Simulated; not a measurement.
# CeSi2, r2SCAN: a self-consistent calculation at fixed positions

Program: an electronic-structure code (development build), plane waves with its own PAW datasets. The cell is a known structure type with other elements put in, at an estimated volume. It was generated, and needn't be a real material.

## Input

Lengths are in Å, energies in eV and positions fractional. Keys for the starting density, mixing and convergence are left out.

```yaml
crystal:
  lattice:
    - [3.98808, 0.0, 0.0]
    - [-1.99404, 3.453781, 0.0]
    - [0.0, 0.0, 5.386498]
  atoms:
    - { symbol: Ce, position: [0.0, 0.0, 0.0] }
    - { symbol: Si, position: [0.3333, 0.6667, 0.4] }
    - { symbol: Si, position: [0.6667, 0.3333, 0.6] }
kpoints:
  mp_grid: { grid: [5, 5, 4], shift: [0.0, 0.0, 0.5] }
magnetization:
  spin_polarized: false
scf:
  occupations: { method: fermi_dirac }
  lower_state_search: standard
hamiltonian:
  pseudopotentials: { kind: paw }
  xc: r2scan
basis:
  ecutwfc: 500
```

## Result

- Free energy: -7868.4082 eV per cell, -2622.8027 eV per atom (its zero depends on the PAW datasets)
- Energy extrapolated to zero smearing: -7868.2870 eV per cell
- Valence electrons: 20
- k-points at the start of the run: 30
- Spin: not polarised

Electrons near each atom are the smooth valence density's integral over a sphere (radii in Å: Ce 1.40, Si 1.40). The spheres may overlap, only waves up to 11 Å⁻¹ are summed, and the values aren't ionic charges.

| Atom | Electrons |
|---|---|
| Ce 1 | 9.28 |
| Si 2 | 3.24 |
| Si 3 | 3.24 |

Long-wave Fourier components of the smooth valence density, as its integral over the cell times exp(-iG·r), in electrons:

| h k l | d, Å | Re | Im |
|---|---|---|---|
| 0 0 1 | 5.386 | 4.21 | 0.00 |
| 0 1 0 | 3.454 | 4.03 | 0.00 |
| 1 0 0 | 3.454 | 4.03 | 0.00 |
| 1 -1 0 | 3.454 | 4.03 | 0.00 |
| 0 1 1 | 2.907 | 6.05 | 0.00 |
| 0 1 -1 | 2.907 | 4.02 | 0.00 |
| 1 0 1 | 2.907 | 4.02 | 0.00 |
| 1 0 -1 | 2.907 | 6.05 | 0.00 |
| 1 -1 1 | 2.907 | 6.05 | 0.00 |
| 1 -1 -1 | 2.907 | 4.02 | 0.00 |
| 0 0 2 | 2.693 | 4.13 | 0.00 |
| 0 1 2 | 2.124 | 1.94 | 0.00 |
| 0 1 -2 | 2.124 | 2.15 | 0.00 |
| 1 0 2 | 2.124 | 2.15 | 0.00 |

This state isn't known to be the ground state.
